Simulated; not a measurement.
# B2Re6, LDA with spin-orbit coupling: a self-consistent calculation at fixed positions

Program: an electronic-structure code (development build), plane waves with its own PAW datasets. The cell is strained, with displaced atoms. It was generated, and needn't be a real material.

## Input

Lengths are in Å, energies in eV and positions fractional. Keys for the starting density, mixing and convergence are left out.

```yaml
crystal:
  lattice:
    - [2.945097, 0.036273, -0.045821]
    - [1.414104, -4.463131, -0.024815]
    - [0.115075, -0.002969, -6.896269]
  atoms:
    - { symbol: B, position: [0.768739, 0.480086, 0.747602] }
    - { symbol: B, position: [0.269435, 0.486625, 0.249732] }
    - { symbol: Re, position: [0.423678, 0.129842, 0.73797] }
    - { symbol: Re, position: [0.580875, 0.841454, 0.255493] }
    - { symbol: Re, position: [0.142186, 0.731234, 0.930487] }
    - { symbol: Re, position: [0.865347, 0.271865, 0.429102] }
    - { symbol: Re, position: [0.900098, 0.294313, 0.060114] }
    - { symbol: Re, position: [0.131245, 0.772712, 0.574251] }
kpoints:
  mp_grid: { grid: [6, 4, 3], shift: [0.0, 0.0, 0.5] }
magnetization:
  noncollinear: true
  spin_orbit: true
scf:
  occupations: { method: fermi_dirac }
hamiltonian:
  pseudopotentials: { kind: paw_fr }
  xc: lda
basis:
  ecutwfc: 420
```

## Result

- Free energy: -64099.7227 eV per cell, -8012.4653 eV per atom (its zero depends on the PAW datasets)
- Energy extrapolated to zero smearing: -64099.6568 eV per cell
- Valence electrons: 96
- k-points at the start of the run: 38
- Spin: spinor wavefunctions, with every site's spin moment under 0.01 μB

Electrons near each atom are the smooth valence density's integral over a sphere (radii in Å: B 1.15, Re 1.40). The spheres may overlap, only waves up to 11 Å⁻¹ are summed, and the values aren't ionic charges.

| Atom | Electrons |
|---|---|
| B 1 | 3.51 |
| B 2 | 3.72 |
| Re 3 | 14.54 |
| Re 4 | 14.25 |
| Re 5 | 14.43 |
| Re 6 | 14.48 |
| Re 7 | 14.42 |
| Re 8 | 14.60 |

Long-wave Fourier components of the smooth valence density, as its integral over the cell times exp(-iG·r), in electrons:

| h k l | d, Å | Re | Im |
|---|---|---|---|
| 0 0 1 | 6.894 | -0.97 | 0.92 |
| 0 1 0 | 4.480 | 5.35 | 1.15 |
| 0 1 1 | 3.759 | -5.22 | 3.66 |
| 0 1 -1 | 3.754 | -3.63 | -2.78 |
| 0 0 2 | 3.447 | 2.37 | -0.30 |
| 1 0 0 | 2.817 | 7.86 | -1.24 |
| 1 1 0 | 2.775 | 5.26 | -4.23 |
| 0 1 2 | 2.734 | -8.76 | -2.72 |
| 0 1 -2 | 2.730 | -8.39 | 0.04 |
| 1 0 1 | 2.636 | 14.5 | -1.08 |
| 1 1 1 | 2.603 | -13.8 | 0.98 |
| 1 0 -1 | 2.581 | -11.2 | -1.22 |
| 1 1 -1 | 2.547 | 9.75 | -1.69 |
| 0 0 3 | 2.298 | 3.61 | 0.55 |

This state isn't known to be the ground state.
